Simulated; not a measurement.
# Bi2Cr4O8, PBE: a self-consistent calculation at fixed positions

Program: an electronic-structure code (development build), plane waves with its own PAW datasets. The cell is a known structure type with other elements put in, then strained and with its atoms displaced. It was generated, and needn't be a real material.

## Input

Lengths are in Å, energies in eV and positions fractional. Keys for the starting density, mixing and convergence are left out.

```yaml
crystal:
  lattice:
    - [-0.141871, 4.298749, 4.373486]
    - [4.396461, -0.105973, 4.337588]
    - [4.297551, 4.163941, -0.007063]
  atoms:
    - { symbol: Bi, position: [0.370852, 0.368355, 0.381722] }
    - { symbol: Bi, position: [0.641944, 0.647744, 0.61081] }
    - { symbol: Cr, position: [0.020672, 0.987502, 0.984105] }
    - { symbol: Cr, position: [0.492286, 0.981419, 0.012167] }
    - { symbol: Cr, position: [0.980481, 0.994843, 0.526242] }
    - { symbol: Cr, position: [0.949213, 0.537114, 0.985164] }
    - { symbol: O, position: [0.220064, 0.242879, 0.24242] }
    - { symbol: O, position: [0.181543, 0.764223, 0.773173] }
    - { symbol: O, position: [0.231958, 0.20017, 0.844322] }
    - { symbol: O, position: [0.781488, 0.20889, 0.74337] }
    - { symbol: O, position: [0.826959, 0.233042, 0.241897] }
    - { symbol: O, position: [0.779769, 0.791658, 0.742483] }
    - { symbol: O, position: [0.218253, 0.828424, 0.221754] }
    - { symbol: O, position: [0.748131, 0.762848, 0.214764] }
kpoints:
  mp_grid: { grid: [4, 4, 4], shift: [0.5, 0.0, 0.0] }
magnetization:
  spin_polarized: true
scf:
  occupations: { method: fermi_dirac, width: 0.0156 }
hamiltonian:
  pseudopotentials: { kind: paw }
  xc: pbe
total_charge: -1
basis:
  ecutwfc: 420
```

## Result

- Free energy: -42826.5127 eV per cell, -3059.0366 eV per atom (its zero depends on the PAW datasets)
- Energy extrapolated to zero smearing: -42826.5104 eV per cell
- Valence electrons: 135
- k-points at the start of the run: 32
- Spin: collinear
- Total spin moment of the cell: about -0.2 μB

Electrons near each atom are the smooth valence density's integral over a sphere (radii in Å: Bi 1.40, Cr 1.40, O 0.95). The spheres may overlap, only waves up to 11 Å⁻¹ are summed, and the values aren't ionic charges. The spin moments are the program's own, from other spheres that don't overlap.

| Atom | Electrons | Spin moment, μB |
|---|---|---|
| Bi 1 | 12.96 | -0.01 |
| Bi 2 | 13.21 | 0.00 |
| Cr 3 | 14.19 | 2.24 |
| Cr 4 | 14.12 | -2.38 |
| Cr 5 | 14.80 | -2.01 |
| Cr 6 | 14.22 | 2.16 |
| O 7 | 5.72 | 0.00 |
| O 8 | 5.79 | -0.01 |
| O 9 | 5.79 | 0.00 |
| O 10 | 5.74 | 0.00 |
| O 11 | 5.75 | -0.02 |
| O 12 | 5.99 | 0.01 |
| O 13 | 5.80 | 0.01 |
| O 14 | 5.85 | -0.01 |

Long-wave Fourier components of the smooth valence density, as its integral over the cell times exp(-iG·r), in electrons:

| h k l | d, Å | Re | Im |
|---|---|---|---|
| 1 0 0 | 5.146 | 17.3 | 3.55 |
| 0 1 0 | 5.090 | 18.0 | 5.68 |
| 0 0 1 | 4.937 | 12.4 | 2.12 |
| 1 1 1 | 4.927 | -15.1 | -3.22 |
| 0 1 1 | 4.413 | -1.02 | 5.79 |
| 1 1 0 | 4.359 | -3.02 | -3.53 |
| 1 0 1 | 4.279 | -1.76 | 1.43 |
| 1 -1 0 | 3.161 | 20.3 | -5.49 |
| 1 0 -1 | 3.116 | 18.4 | -8.55 |
| 1 2 1 | 3.086 | -17.9 | -2.37 |
| 2 1 1 | 3.063 | -18.1 | -4.89 |
| 0 1 -1 | 3.044 | 19.0 | 0.43 |
| 1 1 2 | 2.990 | -17.5 | -3.57 |
| 1 -1 -1 | 2.701 | -26.0 | -8.52 |

This state isn't known to be the ground state.
